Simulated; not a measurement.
# La3Ge7, r2SCAN: a self-consistent calculation at fixed positions

Program: an electronic-structure code (development build), plane waves with its own PAW datasets. The cell is a known structure type with other elements put in, at an estimated volume. It was generated, and needn't be a real material.

## Input

Lengths are in Å, energies in eV and positions fractional. Keys for the starting density, mixing and convergence are left out.

```yaml
crystal:
  lattice:
    - [4.313946, 0.0, 0.0]
    - [2.156973, -12.302074, 0.0]
    - [0.0, 0.0, -4.397557]
  atoms:
    - { symbol: La, position: [0.0, 0.0, 0.0] }
    - { symbol: La, position: [0.1833, 0.6334, 0.0] }
    - { symbol: La, position: [0.8167, 0.3666, 0.0] }
    - { symbol: Ge, position: [0.5, 0.0, 0.5] }
    - { symbol: Ge, position: [0.4047, 0.1906, 0.0] }
    - { symbol: Ge, position: [0.5953, 0.8094, 0.0] }
    - { symbol: Ge, position: [0.0969, 0.8062, 0.5] }
    - { symbol: Ge, position: [0.9031, 0.1938, 0.5] }
    - { symbol: Ge, position: [0.2869, 0.4262, 0.5] }
    - { symbol: Ge, position: [0.7131, 0.5738, 0.5] }
kpoints:
  mp_grid: { grid: [4, 2, 4], shift: [0.0, 0.0, 0.5] }
magnetization:
  spin_polarized: false
scf:
  occupations: { method: fermi_dirac }
  lower_state_search: "off"
hamiltonian:
  pseudopotentials: { kind: paw }
  xc: r2scan
basis:
  ecutwfc: 500
```

## Result

- Free energy: -48919.5603 eV per cell, -4891.9560 eV per atom (its zero depends on the PAW datasets)
- Energy extrapolated to zero smearing: -48919.4858 eV per cell
- Valence electrons: 131
- k-points at the start of the run: 12
- Spin: not polarised

Electrons near each atom are the smooth valence density's integral over a sphere (radii in Å: La 1.40, Ge 1.40). The spheres may overlap, only waves up to 11 Å⁻¹ are summed, and the values aren't ionic charges.

| Atom | Electrons |
|---|---|
| La 1 | 8.37 |
| La 2 | 8.32 |
| La 3 | 8.32 |
| Ge 4 | 12.81 |
| Ge 5 | 12.82 |
| Ge 6 | 12.82 |
| Ge 7 | 12.81 |
| Ge 8 | 12.81 |
| Ge 9 | 12.85 |
| Ge 10 | 12.85 |

Long-wave Fourier components of the smooth valence density, as its integral over the cell times exp(-iG·r), in electrons:

| h k l | d, Å | Re | Im |
|---|---|---|---|
| 0 1 0 | 12.302 | 5.13 | 0.00 |
| 0 2 0 | 6.151 | -3.38 | 0.00 |
| 0 0 1 | 4.398 | -14.9 | 0.00 |
| 1 0 0 | 4.249 | -5.25 | 0.00 |
| 1 1 0 | 4.249 | -5.24 | 0.00 |
| 0 1 1 | 4.141 | 7.32 | 0.00 |
| 0 1 -1 | 4.141 | 7.32 | 0.00 |
| 0 3 0 | 4.101 | -16.4 | 0.00 |
| 1 2 0 | 3.818 | -2.53 | 0.00 |
| 1 -1 0 | 3.818 | -2.53 | 0.00 |
| 0 2 1 | 3.577 | -18.7 | 0.00 |
| 0 2 -1 | 3.577 | -18.7 | 0.00 |
| 1 3 0 | 3.244 | -16.6 | 0.00 |
| 1 -2 0 | 3.244 | -16.6 | 0.00 |

This state isn't known to be the ground state.
